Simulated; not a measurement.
# ZrRb2Br6, PBE: a self-consistent calculation at fixed positions

Program: an electronic-structure code (development build), plane waves with its own PAW datasets. The cell is a known structure type with other elements put in, then strained and with its atoms displaced. It was generated, and needn't be a real material.

## Input

Lengths are in Å, energies in eV and positions fractional. Keys for the starting density, mixing and convergence are left out.

```yaml
crystal:
  lattice:
    - [-0.114862, 5.187973, 5.227771]
    - [5.113911, 0.05065, 5.062258]
    - [5.222974, 5.131524, -0.058413]
  atoms:
    - { symbol: Zr, position: [0.005718, 0.025572, 0.97934] }
    - { symbol: Rb, position: [0.209542, 0.283987, 0.264392] }
    - { symbol: Rb, position: [0.757022, 0.72407, 0.781811] }
    - { symbol: Br, position: [0.784459, 0.25346, 0.231947] }
    - { symbol: Br, position: [0.212383, 0.779611, 0.240223] }
    - { symbol: Br, position: [0.276475, 0.750967, 0.766663] }
    - { symbol: Br, position: [0.740595, 0.254811, 0.735681] }
    - { symbol: Br, position: [0.291509, 0.290224, 0.734306] }
    - { symbol: Br, position: [0.784621, 0.763962, 0.230889] }
kpoints:
  mp_grid: { grid: [3, 3, 3], shift: [0.0, 0.0, 0.0] }
magnetization:
  spin_polarized: false
scf:
  occupations: { method: fermi_dirac }
  lower_state_search: "off"
hamiltonian:
  pseudopotentials: { kind: paw }
  xc: pbe
basis:
  ecutwfc: 420
```

## Result

- Free energy: -27430.9178 eV per cell, -3047.8798 eV per atom (its zero depends on the PAW datasets)
- Energy extrapolated to zero smearing: -27430.9178 eV per cell
- Valence electrons: 72
- k-points at the start of the run: 14
- Spin: not polarised

Electrons near each atom are the smooth valence density's integral over a sphere (radii in Å: Zr 1.40, Rb 1.40, Br 1.40). The spheres may overlap, only waves up to 11 Å⁻¹ are summed, and the values aren't ionic charges.

| Atom | Electrons |
|---|---|
| Zr 1 | 10.13 |
| Rb 2 | 7.45 |
| Rb 3 | 7.45 |
| Br 4 | 6.18 |
| Br 5 | 6.24 |
| Br 6 | 6.16 |
| Br 7 | 6.13 |
| Br 8 | 6.09 |
| Br 9 | 6.19 |

Long-wave Fourier components of the smooth valence density, as its integral over the cell times exp(-iG·r), in electrons:

| h k l | d, Å | Re | Im |
|---|---|---|---|
| 1 0 0 | 6.107 | 12.8 | -0.03 |
| 0 0 1 | 6.018 | 11.5 | 1.17 |
| 1 1 1 | 5.932 | 8.87 | -0.46 |
| 0 1 0 | 5.853 | 6.63 | -1.41 |
| 0 1 1 | 5.222 | 6.61 | 1.08 |
| 1 1 0 | 5.170 | 6.81 | -0.36 |
| 1 0 1 | 5.134 | 6.53 | -4.25 |
| 1 0 -1 | 3.756 | 9.91 | 6.33 |
| 2 1 1 | 3.681 | 10.2 | -1.30 |
| 1 -1 0 | 3.662 | 9.31 | 1.05 |
| 1 1 2 | 3.660 | 9.55 | -3.17 |
| 0 1 -1 | 3.606 | 9.25 | 2.57 |
| 1 2 1 | 3.597 | 10.2 | 2.63 |
| 1 -1 -1 | 3.186 | 4.57 | -0.40 |

This state isn't known to be the ground state.
